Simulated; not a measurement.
# Mn2CaSb2, PBEsol with spin-orbit coupling: a self-consistent calculation at fixed positions

Program: an electronic-structure code (development build), plane waves with its own PAW datasets. The cell is a known structure type with other elements put in, at an estimated volume. It was generated, and needn't be a real material.

## Input

Lengths are in Å, energies in eV and positions fractional. Keys for the starting density, mixing and convergence are left out.

```yaml
crystal:
  lattice:
    - [4.452871, 0.0, 0.0]
    - [-2.226436, 3.856301, 0.0]
    - [0.0, 0.0, 7.483952]
  atoms:
    - { symbol: Mn, position: [0.3333, 0.6667, 0.6307] }
    - { symbol: Mn, position: [0.6667, 0.3333, 0.3693] }
    - { symbol: Ca, position: [0.0, 0.0, 0.0] }
    - { symbol: Sb, position: [0.3333, 0.6667, 0.2571] }
    - { symbol: Sb, position: [0.6667, 0.3333, 0.7429] }
kpoints:
  mp_grid: { grid: [5, 5, 3], shift: [0.0, 0.0, 0.5] }
magnetization:
  noncollinear: true
  spin_orbit: true
scf:
  occupations: { method: fermi_dirac, width: 0.0668 }
hamiltonian:
  pseudopotentials: { kind: paw_fr }
  xc: pbesol
basis:
  ecutwfc: 420
```

## Result

- Free energy: -22350.5322 eV per cell, -4470.1064 eV per atom (its zero depends on the PAW datasets)
- Energy extrapolated to zero smearing: -22350.4393 eV per cell
- Valence electrons: 70
- k-points at the start of the run: 24
- Spin: spinor wavefunctions, with every site's spin moment under 0.01 μB

Electrons near each atom are the smooth valence density's integral over a sphere (radii in Å: Mn 1.40, Ca 1.40, Sb 1.40). The spheres may overlap, only waves up to 11 Å⁻¹ are summed, and the values aren't ionic charges.

| Atom | Electrons |
|---|---|
| Mn 1 | 14.17 |
| Mn 2 | 14.17 |
| Ca 3 | 8.41 |
| Sb 4 | 13.22 |
| Sb 5 | 13.22 |

Long-wave Fourier components of the smooth valence density, as its integral over the cell times exp(-iG·r), in electrons:

| h k l | d, Å | Re | Im |
|---|---|---|---|
| 0 0 1 | 7.484 | -11.5 | 0.00 |
| 1 0 0 | 3.856 | -15.8 | 0.00 |
| 0 1 0 | 3.856 | -15.8 | 0.00 |
| 1 -1 0 | 3.856 | -15.8 | 0.00 |
| 0 0 2 | 3.742 | -15.9 | 0.00 |
| 1 0 1 | 3.428 | 11.3 | 0.00 |
| 1 0 -1 | 3.428 | 17.0 | 0.00 |
| 0 1 1 | 3.428 | 17.0 | 0.00 |
| 0 1 -1 | 3.428 | 11.3 | 0.00 |
| 1 -1 1 | 3.428 | 17.0 | 0.00 |
| 1 -1 -1 | 3.428 | 11.3 | 0.00 |
| 0 1 2 | 2.686 | 29.1 | 0.00 |
| 0 1 -2 | 2.686 | -1.56 | 0.00 |
| 1 0 2 | 2.686 | -1.56 | 0.00 |

A later search on this cell and these settings reached a lower state, so the state above isn't the ground state.
